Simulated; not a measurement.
# BeSi2, revPBE: a self-consistent calculation at fixed positions

Program: an electronic-structure code (development build), plane waves with its own PAW datasets. The cell is a crystal's, with a point defect. It was generated, and needn't be a real material.

## Input

Lengths are in Å, energies in eV and positions fractional. Keys for the starting density, mixing and convergence are left out.

```yaml
crystal:
  lattice:
    - [-2.356331, -0.013076, 2.322017]
    - [2.341385, -0.022903, 2.307071]
    - [-0.009827, 4.686178, -0.035979]
  atoms:
    - { symbol: Be, position: [0.937796, 0.963358, 0.990861] }
    - { symbol: Si, position: [0.966177, 0.435828, 0.193388] }
    - { symbol: Si, position: [0.542668, 0.036293, 0.755643] }
kpoints:
  mp_grid: { grid: [5, 6, 4], shift: [0.0, 0.0, 0.0] }
magnetization:
  spin_polarized: false
scf:
  occupations: { method: fermi_dirac, width: 0.1039 }
  lower_state_search: "off"
hamiltonian:
  pseudopotentials: { kind: paw }
  xc: revpbe
basis:
  ecutwfc: 420
```

## Result

- Free energy: -1364.1809 eV per cell, -454.7270 eV per atom (its zero depends on the PAW datasets)
- Energy extrapolated to zero smearing: -1364.1587 eV per cell
- Valence electrons: 10
- k-points at the start of the run: 62
- Spin: not polarised

Electrons near each atom are the smooth valence density's integral over a sphere (radii in Å: Be 1.31, Si 1.40). The spheres may overlap, only waves up to 11 Å⁻¹ are summed, and the values aren't ionic charges.

| Atom | Electrons |
|---|---|
| Be 1 | 3.23 |
| Si 2 | 3.32 |
| Si 3 | 3.23 |

Long-wave Fourier components of the smooth valence density, as its integral over the cell times exp(-iG·r), in electrons:

| h k l | d, Å | Re | Im |
|---|---|---|---|
| 0 0 1 | 4.686 | 2.30 | 0.22 |
| 1 0 0 | 3.308 | 0.92 | 1.04 |
| 0 1 0 | 3.286 | 1.00 | -0.63 |
| 1 0 -1 | 2.713 | 0.86 | 1.66 |
| 0 1 -1 | 2.708 | 0.46 | -1.28 |
| 1 0 1 | 2.692 | 0.64 | -0.88 |
| 0 1 1 | 2.673 | 0.26 | 1.17 |
| 1 -1 0 | 2.349 | -0.32 | 0.21 |
| 0 0 2 | 2.343 | -0.19 | -0.18 |
| 1 1 0 | 2.314 | -0.25 | 0.18 |
| 1 -1 1 | 2.103 | -0.01 | 0.17 |
| 1 -1 -1 | 2.096 | 0.10 | 0.15 |
| 1 1 -1 | 2.088 | 0.18 | 0.11 |
| 1 1 1 | 2.062 | -0.06 | 0.04 |

This state isn't known to be the ground state.
